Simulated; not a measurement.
# Pb2Ti2O6, PBE: a self-consistent calculation at fixed positions

Program: an electronic-structure code (development build), plane waves with its own PAW datasets. The cell matches entry 2107525 of the Crystallography Open Database, at 0.998 times its volume per atom.

## Input

Lengths are in Å, energies in eV and positions fractional. Keys for the starting density, mixing and convergence are left out.

```yaml
crystal:
  lattice:
    - [3.93111825, 3.93111825, 0.0]
    - [0.0, 3.93111825, 4.06542322]
    - [3.93111825, 0.0, 4.06542322]
  atoms:
    - { symbol: Pb, position: [0.0, 0.0, 0.0] }
    - { symbol: Pb, position: [0.5, 0.5, 0.5] }
    - { symbol: Ti, position: [0.2358, 0.2642, 0.2642] }
    - { symbol: Ti, position: [0.7358, 0.7642, 0.7642] }
    - { symbol: O, position: [0.458, 0.042, 0.042] }
    - { symbol: O, position: [0.958, 0.542, 0.542] }
    - { symbol: O, position: [0.459, 0.541, 0.041] }
    - { symbol: O, position: [0.959, 0.041, 0.541] }
    - { symbol: O, position: [0.459, 0.041, 0.541] }
    - { symbol: O, position: [0.959, 0.541, 0.041] }
kpoints:
  mp_grid: { grid: [4, 4, 4], shift: [0.0, 0.5, 0.5] }
magnetization:
  spin_polarized: false
scf:
  occupations: { method: fermi_dirac, width: 0.0181 }
hamiltonian:
  pseudopotentials: { kind: paw }
  xc: pbe
basis:
  ecutwfc: 420
```

## Result

- Free energy: -32224.8459 eV per cell, -3222.4846 eV per atom (its zero depends on the PAW datasets)
- Energy extrapolated to zero smearing: -32224.8459 eV per cell
- Valence electrons: 88
- k-points at the start of the run: 11
- Spin: not polarised

Electrons near each atom are the smooth valence density's integral over a sphere (radii in Å: Pb 1.40, Ti 1.40, O 0.95). The spheres may overlap, only waves up to 11 Å⁻¹ are summed, and the values aren't ionic charges.

| Atom | Electrons |
|---|---|
| Pb 1 | 11.80 |
| Pb 2 | 11.80 |
| Ti 3 | 11.97 |
| Ti 4 | 11.97 |
| O 5 | 5.69 |
| O 6 | 5.69 |
| O 7 | 5.70 |
| O 8 | 5.70 |
| O 9 | 5.70 |
| O 10 | 5.70 |

Long-wave Fourier components of the smooth valence density, as its integral over the cell times exp(-iG·r), in electrons:

| h k l | d, Å | Re | Im |
|---|---|---|---|
| 0 1 1 | 4.065 | -7.21 | 7.99 |
| 1 0 1 | 3.931 | -8.70 | 0.00 |
| 1 1 0 | 3.931 | -8.70 | 0.00 |
| 1 1 2 | 2.826 | 20.0 | 1.94 |
| 1 -1 0 | 2.826 | 20.0 | -1.94 |
| 1 0 -1 | 2.826 | 20.0 | -1.94 |
| 1 2 1 | 2.826 | 20.0 | 1.94 |
| 0 1 -1 | 2.780 | 18.6 | 0.00 |
| 2 1 1 | 2.780 | 18.6 | 0.00 |
| 0 0 2 | 2.295 | 18.4 | -8.81 |
| 0 2 0 | 2.295 | 18.4 | -8.81 |
| 2 0 0 | 2.295 | 18.4 | 8.81 |
| 2 2 2 | 2.295 | 18.4 | -8.81 |
| 0 2 2 | 2.033 | 27.3 | -19.5 |

This state isn't known to be the ground state.
